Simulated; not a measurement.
# YbCoGa5F2S2Er2, r2SCAN: a self-consistent calculation at fixed positions

Program: an electronic-structure code (development build), plane waves with its own PAW datasets. The cell is a stack of two films. It was generated, and needn't be a real material.

## Input

Lengths are in Å, energies in eV and positions fractional. Keys for the starting density, mixing and convergence are left out.

```yaml
crystal:
  lattice:
    - [3.988819, -0.12065, 0.048248]
    - [0.220475, -7.396664, 0.081352]
    - [0.099325, -0.091647, 8.439075]
  atoms:
    - { symbol: Yb, position: [0.228752, 0.882983, 0.117815] }
    - { symbol: Co, position: [0.225398, 0.370562, 0.102445] }
    - { symbol: Ga, position: [0.723294, 0.882898, 0.352489] }
    - { symbol: Ga, position: [0.693817, 0.187224, 0.125502] }
    - { symbol: Ga, position: [0.202763, 0.17843, 0.360626] }
    - { symbol: Ga, position: [0.734729, 0.553068, 0.110584] }
    - { symbol: Ga, position: [0.239377, 0.580888, 0.375515] }
    - { symbol: F, position: [0.499992, 0.71666, 0.895576] }
    - { symbol: F, position: [0.957817, 0.60297, 0.68672] }
    - { symbol: S, position: [0.475384, 0.124624, 0.926358] }
    - { symbol: S, position: [0.972169, 0.255447, 0.607355] }
    - { symbol: Er, position: [0.464354, 0.437768, 0.776554] }
    - { symbol: Er, position: [0.987424, 0.907186, 0.781327] }
kpoints:
  mp_grid: { grid: [5, 3, 2], shift: [0.5, 0.5, 0.0] }
magnetization:
  spin_polarized: false
scf:
  occupations: { method: fermi_dirac }
  lower_state_search: standard
hamiltonian:
  pseudopotentials: { kind: paw }
  xc: r2scan
basis:
  ecutwfc: 500
```

## Result

- Free energy: -65521.5075 eV per cell, -5040.1160 eV per atom (its zero depends on the PAW datasets)
- Energy extrapolated to zero smearing: -65521.0619 eV per cell
- Valence electrons: 176
- k-points at the start of the run: 16
- Spin: not polarised

Electrons near each atom are the smooth valence density's integral over a sphere (radii in Å: Yb 1.40, Co 1.39, Ga 1.40, F 0.96, S 1.32, Er 1.40). The spheres may overlap, only waves up to 11 Å⁻¹ are summed, and the values aren't ionic charges.

| Atom | Electrons |
|---|---|
| Yb 1 | 22.23 |
| Co 2 | 16.88 |
| Ga 3 | 11.91 |
| Ga 4 | 12.71 |
| Ga 5 | 11.95 |
| Ga 6 | 12.09 |
| Ga 7 | 11.70 |
| F 8 | 6.75 |
| F 9 | 6.73 |
| S 10 | 5.82 |
| S 11 | 5.39 |
| Er 12 | 19.99 |
| Er 13 | 19.93 |

Long-wave Fourier components of the smooth valence density, as its integral over the cell times exp(-iG·r), in electrons:

| h k l | d, Å | Re | Im |
|---|---|---|---|
| 0 0 1 | 8.436 | 34.6 | -13.0 |
| 0 1 0 | 7.385 | -2.83 | 4.09 |
| 0 1 1 | 5.615 | -5.41 | -10.1 |
| 0 1 -1 | 5.500 | 6.96 | 9.85 |
| 0 0 2 | 4.218 | -29.0 | -10.1 |
| 1 0 0 | 3.983 | 2.43 | -23.5 |
| 0 1 2 | 3.696 | -12.0 | 1.61 |
| 0 2 0 | 3.693 | 12.7 | 27.4 |
| 1 0 1 | 3.634 | -26.2 | -3.28 |
| 0 1 -2 | 3.630 | 11.9 | -15.3 |
| 1 1 0 | 3.596 | 15.9 | 15.9 |
| 1 0 -1 | 3.570 | 0.05 | -6.10 |
| 1 -1 0 | 3.421 | 26.5 | -6.05 |
| 0 2 1 | 3.409 | -7.34 | 33.7 |

This state isn't known to be the ground state.
